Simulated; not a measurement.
# Mg2Mn4O8, PBE: a self-consistent calculation at fixed positions

Program: an electronic-structure code (development build), plane waves with its own PAW datasets. The cell is strained, with displaced atoms. It was generated, and needn't be a real material.

## Input

Lengths are in Å, energies in eV and positions fractional. Keys for the starting density, mixing and convergence are left out.

```yaml
crystal:
  lattice:
    - [0.260607, 5.653655, 0.126094]
    - [5.648791, 0.260607, -0.112762]
    - [3.046098, 2.854926, -4.840714]
  atoms:
    - { symbol: Mg, position: [0.994484, 0.018617, 0.028639] }
    - { symbol: Mg, position: [0.779157, 0.265384, 0.497026] }
    - { symbol: Mn, position: [0.91196, 0.607114, 0.734885], spin: 4.5 }
    - { symbol: Mn, position: [0.354099, 0.619752, 0.245761], spin: 4.5 }
    - { symbol: Mn, position: [0.370878, 0.61734, 0.763058], spin: 4.5 }
    - { symbol: Mn, position: [0.371519, 0.108839, 0.25747], spin: 4.5 }
    - { symbol: O, position: [0.621152, 0.382987, 0.238289] }
    - { symbol: O, position: [0.123985, 0.386259, 0.746123] }
    - { symbol: O, position: [0.162394, 0.421129, 0.22305] }
    - { symbol: O, position: [0.135686, 0.875899, 0.75937] }
    - { symbol: O, position: [0.107631, 0.846947, 0.276614] }
    - { symbol: O, position: [0.634987, 0.386719, 0.746144] }
    - { symbol: O, position: [0.616667, 0.892081, 0.239411] }
    - { symbol: O, position: [0.645257, 0.87514, 0.734532] }
kpoints:
  mp_grid: { grid: [4, 4, 4], shift: [0.5, 0.0, 0.0] }
magnetization:
  spin_polarized: true
scf:
  occupations: { method: fermi_dirac }
hamiltonian:
  pseudopotentials: { kind: paw }
  xc: pbe
basis:
  ecutwfc: 420
```

## Result

- Free energy: -23986.9520 eV per cell, -1713.3537 eV per atom (its zero depends on the PAW datasets)
- Energy extrapolated to zero smearing: -23986.9481 eV per cell
- Valence electrons: 128
- k-points at the start of the run: 32
- Spin: collinear
- Total spin moment of the cell: about 0.0 μB

Electrons near each atom are the smooth valence density's integral over a sphere (radii in Å: Mg 1.40, Mn 1.40, O 0.95). The spheres may overlap, only waves up to 11 Å⁻¹ are summed, and the values aren't ionic charges. The spin moments are the program's own, from other spheres that don't overlap.

| Atom | Electrons | Spin moment, μB |
|---|---|---|
| Mg 1 | 10.48 | 0.00 |
| Mg 2 | 9.98 | 0.00 |
| Mn 3 | 15.37 | -2.74 |
| Mn 4 | 15.46 | 2.83 |
| Mn 5 | 14.86 | 3.05 |
| Mn 6 | 14.87 | -2.93 |
| O 7 | 5.66 | 0.00 |
| O 8 | 5.89 | -0.03 |
| O 9 | 5.82 | 0.08 |
| O 10 | 5.65 | -0.02 |
| O 11 | 5.81 | -0.01 |
| O 12 | 5.73 | -0.02 |
| O 13 | 5.74 | -0.04 |
| O 14 | 5.65 | 0.06 |

Long-wave Fourier components of the smooth valence density, as its integral over the cell times exp(-iG·r), in electrons:

| h k l | d, Å | Re | Im |
|---|---|---|---|
| 1 0 0 | 4.968 | -4.94 | -13.2 |
| 0 1 1 | 4.956 | -7.75 | -13.5 |
| 0 0 1 | 4.841 | -0.26 | -1.50 |
| 0 1 0 | 4.779 | -12.9 | 9.87 |
| 1 0 1 | 4.773 | -12.4 | 8.79 |
| 1 1 1 | 4.180 | 4.72 | -0.24 |
| 1 -1 0 | 3.807 | -6.84 | 2.35 |
| 1 1 0 | 3.169 | 14.6 | 3.67 |
| 1 1 2 | 3.159 | 13.8 | -4.45 |
| 1 -1 -1 | 3.083 | 14.8 | 5.44 |
| 1 -1 1 | 2.909 | 13.6 | 2.06 |
| 1 0 -1 | 2.857 | 18.0 | -22.3 |
| 0 1 2 | 2.852 | 20.9 | -21.4 |
| 2 0 1 | 2.816 | 13.8 | 1.57 |

This state isn't known to be the ground state.
